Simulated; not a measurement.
# Br4Cu4Se4Hg4, r2SCAN: a self-consistent calculation at fixed positions

Program: an electronic-structure code (development build), plane waves with its own PAW datasets. The cell is a slab in vacuum. It was generated, and needn't be a real material.

## Input

Lengths are in Å, energies in eV and positions fractional. Keys for the starting density, mixing and convergence are left out.

```yaml
crystal:
  lattice:
    - [13.950255, 0.0, 0.0]
    - [-0.097826, -4.360218, 0.0]
    - [0.0, 0.0, 18.240254]
  atoms:
    - { symbol: Br, position: [0.061246, 0.995792, 0.152058] }
    - { symbol: Br, position: [0.372546, 0.982977, 0.318687] }
    - { symbol: Cu, position: [0.874024, 0.012477, 0.186875] }
    - { symbol: Cu, position: [0.035882, 0.052713, 0.316678] }
    - { symbol: Cu, position: [0.392707, 0.997602, 0.171605] }
    - { symbol: Cu, position: [0.559243, 0.031351, 0.276945] }
    - { symbol: Br, position: [0.854049, 0.035484, 0.322963] }
    - { symbol: Br, position: [0.559166, 0.986582, 0.136848] }
    - { symbol: Se, position: [0.613834, 0.527831, 0.331082] }
    - { symbol: Se, position: [0.333629, 0.533413, 0.137857] }
    - { symbol: Se, position: [0.097868, 0.514425, 0.337904] }
    - { symbol: Se, position: [0.809442, 0.50406, 0.148514] }
    - { symbol: Hg, position: [0.206414, 0.545781, 0.043228] }
    - { symbol: Hg, position: [0.673008, 0.497272, 0.058857] }
    - { symbol: Hg, position: [0.941983, 0.550519, 0.047803] }
    - { symbol: Hg, position: [0.210428, 0.532105, 0.236736] }
kpoints:
  mp_grid: { grid: [2, 4, 1], shift: [0.0, 0.5, 0.0] }
magnetization:
  spin_polarized: false
scf:
  occupations: { method: cold, width: 0.076 }
  lower_state_search: "off"
hamiltonian:
  pseudopotentials: { kind: paw }
  xc: r2scan
basis:
  ecutwfc: 500
```

## Result

- Free energy: -114918.9032 eV per cell, -7182.4315 eV per atom (its zero depends on the PAW datasets)
- Energy extrapolated to zero smearing: -114918.9008 eV per cell
- Valence electrons: 248
- k-points at the start of the run: 4
- Spin: not polarised

Electrons near each atom are the smooth valence density's integral over a sphere (radii in Å: Br 1.40, Cu 1.40, Se 1.40, Hg 1.40). The spheres may overlap, only waves up to 11 Å⁻¹ are summed, and the values aren't ionic charges.

| Atom | Electrons |
|---|---|
| Br 1 | 6.06 |
| Br 2 | 5.99 |
| Cu 3 | 18.32 |
| Cu 4 | 18.41 |
| Cu 5 | 18.50 |
| Cu 6 | 18.19 |
| Br 7 | 6.03 |
| Br 8 | 6.10 |
| Se 9 | 14.76 |
| Se 10 | 15.21 |
| Se 11 | 15.15 |
| Se 12 | 15.04 |
| Hg 13 | 18.51 |
| Hg 14 | 18.50 |
| Hg 15 | 18.47 |
| Hg 16 | 18.62 |

Long-wave Fourier components of the smooth valence density, as the integral over the cell of the density times exp(-iG·r), in electrons:

| h k l | d, Å | Re | Im |
|---|---|---|---|
| 0 0 1 | 18.240 | 69.1 | -183 |
| 1 0 0 | 13.947 | 16.8 | -6.50 |
| 1 0 1 | 11.079 | -2.51 | -3.26 |
| 1 0 -1 | 11.079 | 12.8 | 8.44 |
| 0 0 2 | 9.120 | -58.4 | -50.1 |
| 1 0 2 | 7.633 | 12.7 | 17.0 |
| 1 0 -2 | 7.633 | 7.62 | 4.23 |
| 2 0 0 | 6.973 | 0.80 | -7.60 |
| 2 0 1 | 6.514 | -30.8 | 18.3 |
| 2 0 -1 | 6.514 | -25.4 | 34.9 |
| 0 0 3 | 6.080 | 21.5 | -11.2 |
| 1 0 3 | 5.574 | 32.3 | -6.86 |
| 1 0 -3 | 5.574 | 7.80 | 10.9 |
| 2 0 2 | 5.540 | 37.6 | 33.5 |

This state isn't known to be the ground state.
